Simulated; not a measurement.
# Rh4Mg4Zn4, PBE: a self-consistent calculation at fixed positions

Program: an electronic-structure code (development build), plane waves with its own PAW datasets. The cell is a known structure type with other elements put in, at an estimated volume. It was generated, and needn't be a real material.

## Input

Lengths are in Å, energies in eV and positions fractional. Keys for the starting density, mixing and convergence are left out.

```yaml
crystal:
  lattice:
    - [6.572923, 0.0, 0.0]
    - [0.0, 3.788981, 0.0]
    - [0.0, 0.0, 7.919624]
  atoms:
    - { symbol: Rh, position: [0.2516, 0.25, 0.3715] }
    - { symbol: Rh, position: [0.2484, 0.75, 0.8715] }
    - { symbol: Rh, position: [0.7516, 0.25, 0.1285] }
    - { symbol: Rh, position: [0.7484, 0.75, 0.6285] }
    - { symbol: Mg, position: [0.1349, 0.25, 0.0564] }
    - { symbol: Mg, position: [0.3651, 0.75, 0.5564] }
    - { symbol: Mg, position: [0.6349, 0.25, 0.4436] }
    - { symbol: Mg, position: [0.8651, 0.75, 0.9436] }
    - { symbol: Zn, position: [0.0366, 0.25, 0.6788] }
    - { symbol: Zn, position: [0.4634, 0.75, 0.1788] }
    - { symbol: Zn, position: [0.5366, 0.25, 0.8212] }
    - { symbol: Zn, position: [0.9634, 0.75, 0.3212] }
kpoints:
  mp_grid: { grid: [3, 5, 3], shift: [0.5, 0.5, 0.5] }
magnetization:
  spin_polarized: false
scf:
  occupations: { method: gaussian, width: 0.028 }
  lower_state_search: "off"
hamiltonian:
  pseudopotentials: { kind: paw }
  xc: pbe
basis:
  ecutwfc: 420
```

## Result

- Free energy: -46584.5999 eV per cell, -3882.0500 eV per atom (its zero depends on the PAW datasets)
- Energy extrapolated to zero smearing: -46584.5979 eV per cell
- Valence electrons: 156
- k-points at the start of the run: 12
- Spin: not polarised

Electrons near each atom are the smooth valence density's integral over a sphere (radii in Å: Rh 1.40, Mg 1.40, Zn 1.40). The spheres may overlap, only waves up to 11 Å⁻¹ are summed, and the values aren't ionic charges.

| Atom | Electrons |
|---|---|
| Rh 1 | 16.28 |
| Rh 2 | 16.28 |
| Rh 3 | 16.28 |
| Rh 4 | 16.28 |
| Mg 5 | 9.37 |
| Mg 6 | 9.37 |
| Mg 7 | 9.37 |
| Mg 8 | 9.37 |
| Zn 9 | 11.14 |
| Zn 10 | 11.14 |
| Zn 11 | 11.14 |
| Zn 12 | 11.14 |

Long-wave Fourier components of the smooth valence density, as its integral over the cell times exp(-iG·r), in electrons:

| h k l | d, Å | Re | Im |
|---|---|---|---|
| 1 0 1 | 5.058 | 4.28 | 0.00 |
| 1 0 -1 | 5.058 | 4.28 | 0.00 |
| 0 0 2 | 3.960 | -2.04 | 0.00 |
| 0 1 1 | 3.418 | -12.3 | 0.00 |
| 0 1 -1 | 3.418 | 12.3 | 0.00 |
| 1 0 2 | 3.392 | 26.3 | 0.00 |
| 1 0 -2 | 3.392 | -26.3 | 0.00 |
| 2 0 0 | 3.287 | -18.2 | 0.00 |
| 2 0 1 | 3.035 | 4.53 | 0.00 |
| 2 0 -1 | 3.035 | -4.53 | 0.00 |
| 1 1 1 | 3.033 | 13.3 | 0.00 |
| 1 1 -1 | 3.033 | 13.3 | 0.00 |
| 1 -1 1 | 3.033 | -13.3 | 0.00 |
| 1 -1 -1 | 3.033 | -13.3 | 0.00 |

This state isn't known to be the ground state.
